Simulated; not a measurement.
# Co4O2, r2SCAN: a self-consistent calculation at fixed positions

Program: an electronic-structure code (development build), plane waves with its own PAW datasets. The cell is a known structure type with other elements put in, then strained and with its atoms displaced. It was generated, and needn't be a real material.

## Input

Lengths are in Å, energies in eV and positions fractional. Keys for the starting density, mixing and convergence are left out.

```yaml
crystal:
  lattice:
    - [2.897735, -0.005911, -0.00871]
    - [-0.00954, 4.629307, -0.068291]
    - [-0.013261, -0.064417, 4.392623]
  atoms:
    - { symbol: Co, position: [0.004886, 0.315204, 0.27978], spin: 3.0 }
    - { symbol: Co, position: [0.48376, 0.155932, 0.743157], spin: 3.0 }
    - { symbol: Co, position: [0.966135, 0.702671, 0.759193], spin: 3.0 }
    - { symbol: Co, position: [0.520598, 0.803361, 0.245449], spin: 3.0 }
    - { symbol: O, position: [0.022473, 0.000321, 0.009973], spin: 0.0 }
    - { symbol: O, position: [0.541494, 0.50795, 0.503523], spin: 0.0 }
kpoints:
  mp_grid: { grid: [6, 4, 4], shift: [0.0, 0.5, 0.0] }
magnetization:
  spin_polarized: true
scf:
  occupations: { method: fermi_dirac }
hamiltonian:
  pseudopotentials: { kind: paw }
  xc: r2scan
basis:
  ecutwfc: 500
```

## Result

- Free energy: -21659.0608 eV per cell, -3609.8435 eV per atom (its zero depends on the PAW datasets)
- Energy extrapolated to zero smearing: -21658.9900 eV per cell
- Valence electrons: 80
- k-points at the start of the run: 48
- Spin: collinear
- Total spin moment of the cell: about 8.1 μB

Electrons near each atom are the smooth valence density's integral over a sphere (radii in Å: Co 1.39, O 0.95). The spheres may overlap, only waves up to 11 Å⁻¹ are summed, and the values aren't ionic charges. The spin moments are the program's own, from other spheres that don't overlap.

| Atom | Electrons | Spin moment, μB |
|---|---|---|
| Co 1 | 17.23 | 1.91 |
| Co 2 | 16.93 | 1.95 |
| Co 3 | 17.46 | 1.81 |
| Co 4 | 17.21 | 1.92 |
| O 5 | 5.94 | 0.21 |
| O 6 | 5.90 | 0.20 |

Long-wave Fourier components of the smooth valence density, as its integral over the cell times exp(-iG·r), in electrons:

| h k l | d, Å | Re | Im |
|---|---|---|---|
| 0 1 0 | 4.628 | 2.90 | 2.51 |
| 0 0 1 | 4.391 | -2.11 | 0.02 |
| 0 1 -1 | 3.233 | 10.5 | -0.36 |
| 0 1 1 | 3.140 | 8.21 | 7.38 |
| 1 0 0 | 2.898 | -0.03 | 3.09 |
| 1 -1 0 | 2.461 | -5.13 | -0.98 |
| 1 1 0 | 2.451 | -15.1 | -3.48 |
| 1 0 -1 | 2.425 | 6.22 | -0.74 |
| 1 0 1 | 2.412 | 5.87 | -1.62 |
| 0 2 0 | 2.314 | -21.6 | -1.82 |
| 0 0 2 | 2.196 | -33.7 | 2.93 |
| 1 1 -1 | 2.159 | 35.7 | 5.01 |
| 1 -1 1 | 2.156 | 39.3 | -1.39 |
| 1 -1 -1 | 2.137 | -37.3 | -1.52 |

This state isn't known to be the ground state.
